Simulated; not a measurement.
# O6Se2CuTe, PBE: a self-consistent calculation at fixed positions

Program: an electronic-structure code (development build), plane waves with its own PAW datasets. The cell is a known structure type with other elements put in, at an estimated volume. It was generated, and needn't be a real material.

## Input

Lengths are in Å, energies in eV and positions fractional. Keys for the starting density, mixing and convergence are left out.

```yaml
crystal:
  lattice:
    - [0.0, 5.298666, 0.0]
    - [5.298666, 0.0, 0.0]
    - [2.649333, 2.649333, -4.130204]
  atoms:
    - { symbol: O, position: [0.206, 0.297, 0.0] }
    - { symbol: O, position: [0.297, 0.794, 0.0] }
    - { symbol: O, position: [0.794, 0.703, 0.0] }
    - { symbol: O, position: [0.703, 0.206, 0.0] }
    - { symbol: O, position: [0.28, 0.28, 0.44] }
    - { symbol: O, position: [0.72, 0.72, 0.56] }
    - { symbol: Se, position: [0.75, 0.25, 0.5] }
    - { symbol: Se, position: [0.25, 0.75, 0.5] }
    - { symbol: Cu, position: [0.0, 0.0, 0.0] }
    - { symbol: Te, position: [0.5, 0.5, 0.0] }
kpoints:
  mp_grid: { grid: [4, 4, 4], shift: [0.0, 0.0, 0.5] }
magnetization:
  spin_polarized: false
scf:
  occupations: { method: gaussian, width: 0.0672 }
  lower_state_search: "off"
hamiltonian:
  pseudopotentials: { kind: paw }
  xc: pbe
total_charge: 1
basis:
  ecutwfc: 420
```

## Result

- Free energy: -27942.7561 eV per cell, -2794.2756 eV per atom (its zero depends on the PAW datasets)
- Energy extrapolated to zero smearing: -27942.7479 eV per cell
- Valence electrons: 102
- k-points at the start of the run: 12
- Spin: not polarised

Electrons near each atom are the smooth valence density's integral over a sphere (radii in Å: O 0.95, Se 1.40, Cu 1.40, Te 1.40). The spheres may overlap, only waves up to 11 Å⁻¹ are summed, and the values aren't ionic charges.

| Atom | Electrons |
|---|---|
| O 1 | 5.65 |
| O 2 | 5.65 |
| O 3 | 5.65 |
| O 4 | 5.65 |
| O 5 | 5.64 |
| O 6 | 5.64 |
| Se 7 | 14.19 |
| Se 8 | 14.19 |
| Cu 9 | 19.07 |
| Te 10 | 15.90 |

Long-wave Fourier components of the smooth valence density, as its integral over the cell times exp(-iG·r), in electrons:

| h k l | d, Å | Re | Im |
|---|---|---|---|
| 0 1 0 | 4.460 | 2.47 | 0.00 |
| 0 1 1 | 4.460 | 2.47 | 0.00 |
| 1 0 0 | 4.460 | 2.47 | 0.00 |
| 1 0 1 | 4.460 | 2.47 | 0.00 |
| 0 0 1 | 4.130 | 13.4 | 0.00 |
| 1 1 1 | 3.747 | 10.7 | 0.00 |
| 1 -1 0 | 3.747 | 10.7 | 0.00 |
| 1 1 0 | 2.775 | 33.5 | 0.00 |
| 1 1 2 | 2.775 | 33.5 | 0.00 |
| 1 -1 1 | 2.775 | 33.5 | 0.00 |
| 1 -1 -1 | 2.775 | 33.5 | 0.00 |
| 0 2 1 | 2.649 | 35.8 | 0.00 |
| 2 0 1 | 2.649 | 35.8 | 0.00 |
| 0 1 2 | 2.443 | 9.28 | 0.00 |

This state isn't known to be the ground state.
